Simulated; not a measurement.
# In4Lu12N3, a composed functional: a self-consistent calculation at fixed positions

Program: an electronic-structure code (development build), plane waves with its own PAW datasets. The cell is a crystal's, with a point defect. It was generated, and needn't be a real material.

## Input

Lengths are in Å, energies in eV and positions fractional. Keys for the starting density, mixing and convergence are left out.

```yaml
crystal:
  lattice:
    - [4.755539, -0.014083, -4.686601]
    - [-0.051128, 9.372037, -0.022962]
    - [4.728061, -0.037045, 4.659123]
  atoms:
    - { symbol: In, position: [0.983034, 0.000156, 0.022265] }
    - { symbol: In, position: [0.996432, 0.507396, 0.014193] }
    - { symbol: In, position: [0.504226, 0.012322, 0.522929] }
    - { symbol: In, position: [0.505899, 0.495884, 0.520667] }
    - { symbol: Lu, position: [0.262711, 0.256644, 0.268846] }
    - { symbol: Lu, position: [0.244539, 0.751963, 0.269846] }
    - { symbol: Lu, position: [0.754456, 0.243026, 0.724629] }
    - { symbol: Lu, position: [0.714525, 0.74717, 0.756522] }
    - { symbol: Lu, position: [0.215776, 0.261565, 0.73756] }
    - { symbol: Lu, position: [0.260043, 0.739028, 0.732093] }
    - { symbol: Lu, position: [0.748847, 0.252873, 0.272605] }
    - { symbol: Lu, position: [0.724541, 0.770229, 0.261429] }
    - { symbol: Lu, position: [0.964689, 0.007446, 0.50452] }
    - { symbol: Lu, position: [0.986001, 0.486484, 0.492651] }
    - { symbol: Lu, position: [0.506608, 0.963518, 0.981161] }
    - { symbol: Lu, position: [0.471546, 0.501272, 0.017792] }
    - { symbol: "N", position: [0.984156, 0.74198, 0.530617] }
    - { symbol: "N", position: [0.479654, 0.261403, 0.0311] }
    - { symbol: "N", position: [0.509779, 0.754544, 0.025836] }
kpoints:
  mp_grid: { grid: [3, 2, 3], shift: [0.5, 0.0, 0.5] }
magnetization:
  spin_polarized: false
scf:
  occupations: { method: fermi_dirac }
  lower_state_search: "off"
hamiltonian:
  pseudopotentials: { kind: paw }
  xc: { exchange: r2scan, correlation: pbesol }
total_charge: -2
basis:
  ecutwfc: 500
```

## Result

- Free energy: -200689.9994 eV per cell, -10562.6315 eV per atom (its zero depends on the PAW datasets)
- Energy extrapolated to zero smearing: -200689.7853 eV per cell
- Valence electrons: 369
- k-points at the start of the run: 10
- Spin: not polarised

Electrons near each atom are the smooth valence density's integral over a sphere (radii in Å: In 1.40, Lu 1.40, N 1.02). The spheres may overlap, only waves up to 11 Å⁻¹ are summed, and the values aren't ionic charges.

| Atom | Electrons |
|---|---|
| In 1 | 11.59 |
| In 2 | 11.60 |
| In 3 | 11.69 |
| In 4 | 11.68 |
| Lu 5 | 23.11 |
| Lu 6 | 23.00 |
| Lu 7 | 23.04 |
| Lu 8 | 23.14 |
| Lu 9 | 22.96 |
| Lu 10 | 23.04 |
| Lu 11 | 23.01 |
| Lu 12 | 23.11 |
| Lu 13 | 23.02 |
| Lu 14 | 23.04 |
| Lu 15 | 23.30 |
| Lu 16 | 23.04 |
| N 17 | 4.90 |
| N 18 | 4.89 |
| N 19 | 5.17 |

Long-wave Fourier components of the smooth valence density, as its integral over the cell times exp(-iG·r), in electrons:

| h k l | d, Å | Re | Im |
|---|---|---|---|
| 0 1 0 | 9.371 | -1.88 | 6.37 |
| 1 0 0 | 6.676 | -10.7 | 6.13 |
| 0 0 1 | 6.637 | -13.2 | -0.35 |
| 1 -1 0 | 5.448 | -1.18 | 29.4 |
| 0 1 -1 | 5.445 | 1.12 | 8.40 |
| 1 1 0 | 5.427 | -0.26 | 0.81 |
| 0 1 1 | 5.388 | -2.21 | 12.2 |
| 1 0 1 | 4.742 | -55.7 | -7.15 |
| 0 2 0 | 4.686 | -57.3 | 14.9 |
| 1 0 -1 | 4.673 | -54.1 | -7.47 |
| 1 -1 1 | 4.250 | -1.77 | 4.49 |
| 1 1 1 | 4.212 | 2.81 | -7.45 |
| 1 1 -1 | 4.190 | -15.7 | -1.06 |
| 1 -1 -1 | 4.173 | 18.0 | 12.2 |

This state isn't known to be the ground state.
